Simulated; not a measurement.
# O3ClK, PBE: a self-consistent calculation at fixed positions

Program: an electronic-structure code (development build), plane waves with its own PAW datasets. The cell is strained, with displaced atoms. It was generated, and needn't be a real material.

## Input

Lengths are in Å, energies in eV and positions fractional. Keys for the starting density, mixing and convergence are left out.

```yaml
crystal:
  lattice:
    - [4.246033, -0.001833, 0.000395]
    - [0.353477, 4.230915, -0.001775]
    - [0.355554, 0.324754, 4.198817]
  atoms:
    - { symbol: O, position: [0.61717, 0.633461, 0.136608] }
    - { symbol: O, position: [0.137287, 0.577275, 0.589647] }
    - { symbol: O, position: [0.557212, 0.129458, 0.602535] }
    - { symbol: Cl, position: [0.480685, 0.513457, 0.469739] }
    - { symbol: K, position: [0.959026, 0.054856, 0.032362] }
kpoints:
  mp_grid: { grid: [4, 4, 4], shift: [0.0, 0.0, 0.5] }
magnetization:
  spin_polarized: false
scf:
  occupations: { method: cold, width: 0.0406 }
  lower_state_search: "off"
hamiltonian:
  pseudopotentials: { kind: paw }
  xc: pbe
basis:
  ecutwfc: 420
```

## Result

- Free energy: -4314.0508 eV per cell, -862.8102 eV per atom (its zero depends on the PAW datasets)
- Energy extrapolated to zero smearing: -4314.0508 eV per cell
- Valence electrons: 34
- k-points at the start of the run: 32
- Spin: not polarised

Electrons near each atom are the smooth valence density's integral over a sphere (radii in Å: O 0.95, Cl 1.28, K 1.40). The spheres may overlap, only waves up to 11 Å⁻¹ are summed, and the values aren't ionic charges.

| Atom | Electrons |
|---|---|
| O 1 | 5.78 |
| O 2 | 5.80 |
| O 3 | 5.61 |
| Cl 4 | 8.10 |
| K 5 | 7.89 |

Long-wave Fourier components of the smooth valence density, as the integral over the cell of the density times exp(-iG·r), in electrons:

| h k l | d, Å | Re | Im |
|---|---|---|---|
| 1 0 0 | 4.219 | -3.64 | 2.57 |
| 0 1 0 | 4.219 | -2.88 | 0.73 |
| 0 0 1 | 4.199 | -3.37 | -0.05 |
| 1 1 0 | 3.104 | 5.76 | 3.56 |
| 1 0 1 | 3.099 | 10.3 | 6.25 |
| 0 1 1 | 3.097 | 10.0 | 2.52 |
| 1 -1 0 | 2.875 | 3.31 | 3.47 |
| 0 1 -1 | 2.868 | 3.30 | -0.48 |
| 1 0 -1 | 2.867 | 2.96 | 3.91 |
| 1 1 1 | 2.644 | -3.50 | -12.0 |
| 1 -1 1 | 2.373 | 10.0 | -5.37 |
| 1 -1 -1 | 2.372 | 7.93 | 9.59 |
| 1 1 -1 | 2.370 | 10.3 | -6.11 |
| 2 0 0 | 2.109 | 6.58 | -6.63 |

This state isn't known to be the ground state.
